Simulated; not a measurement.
# F, PBE: a self-consistent calculation at fixed positions

Program: an electronic-structure code (development build), plane waves with its own PAW datasets. The system is an isolated atom, molecule or cluster in a periodic box.

## Input

Lengths are in Å, energies in eV and positions fractional. Keys for the starting density, mixing and convergence are left out.

```yaml
crystal:
  lattice:
    - [7.178194, 0.0, 0.0]
    - [0.0, 6.589408, 0.0]
    - [0.0, 0.0, 8.058358]
  atoms:
    - { symbol: F, position: [0.230139, 0.112301, 0.891158] }
kpoints:
  mp_grid: { grid: [1, 1, 1], shift: [0.0, 0.0, 0.0] }
magnetization:
  spin_polarized: false
scf:
  occupations: { method: fermi_dirac }
  lower_state_search: "off"
hamiltonian:
  pseudopotentials: { kind: paw }
  xc: pbe
basis:
  ecutwfc: 420
```

## Result

- Free energy: -804.0287 eV per cell, -804.0287 eV per atom (its zero depends on the PAW datasets)
- Energy extrapolated to zero smearing: -803.8935 eV per cell
- Valence electrons: 7
- k-points at the start of the run: 1
- Spin: not polarised

Electrons near each atom are the smooth valence density's integral over a sphere (radii in Å: F 0.96). The spheres may overlap, only waves up to 11 Å⁻¹ are summed, and the values aren't ionic charges.

| Atom | Electrons |
|---|---|
| F 1 | 6.24 |

Long-wave Fourier components of the smooth valence density, as its integral over the cell times exp(-iG·r), in electrons:

| h k l | d, Å | Re | Im |
|---|---|---|---|
| 0 0 1 | 8.058 | 5.20 | 4.24 |
| 1 0 0 | 7.178 | 0.83 | -6.58 |
| 0 1 0 | 6.589 | 5.00 | -4.26 |
| 1 0 1 | 5.360 | 4.60 | -4.39 |
| 1 0 -1 | 5.360 | -3.38 | -5.39 |
| 0 1 1 | 5.101 | 6.30 | -0.14 |
| 0 1 -1 | 5.101 | 1.14 | -6.20 |
| 1 1 0 | 4.854 | -3.42 | -5.21 |
| 1 -1 0 | 4.854 | 4.60 | -4.21 |
| 1 1 1 | 4.158 | 0.62 | -5.96 |
| 1 1 -1 | 4.158 | -5.71 | -1.81 |
| 1 -1 1 | 4.158 | 5.98 | -0.34 |
| 1 -1 -1 | 4.158 | 0.88 | -5.93 |
| 0 0 2 | 4.029 | 1.20 | 5.81 |

This state isn't known to be the ground state.
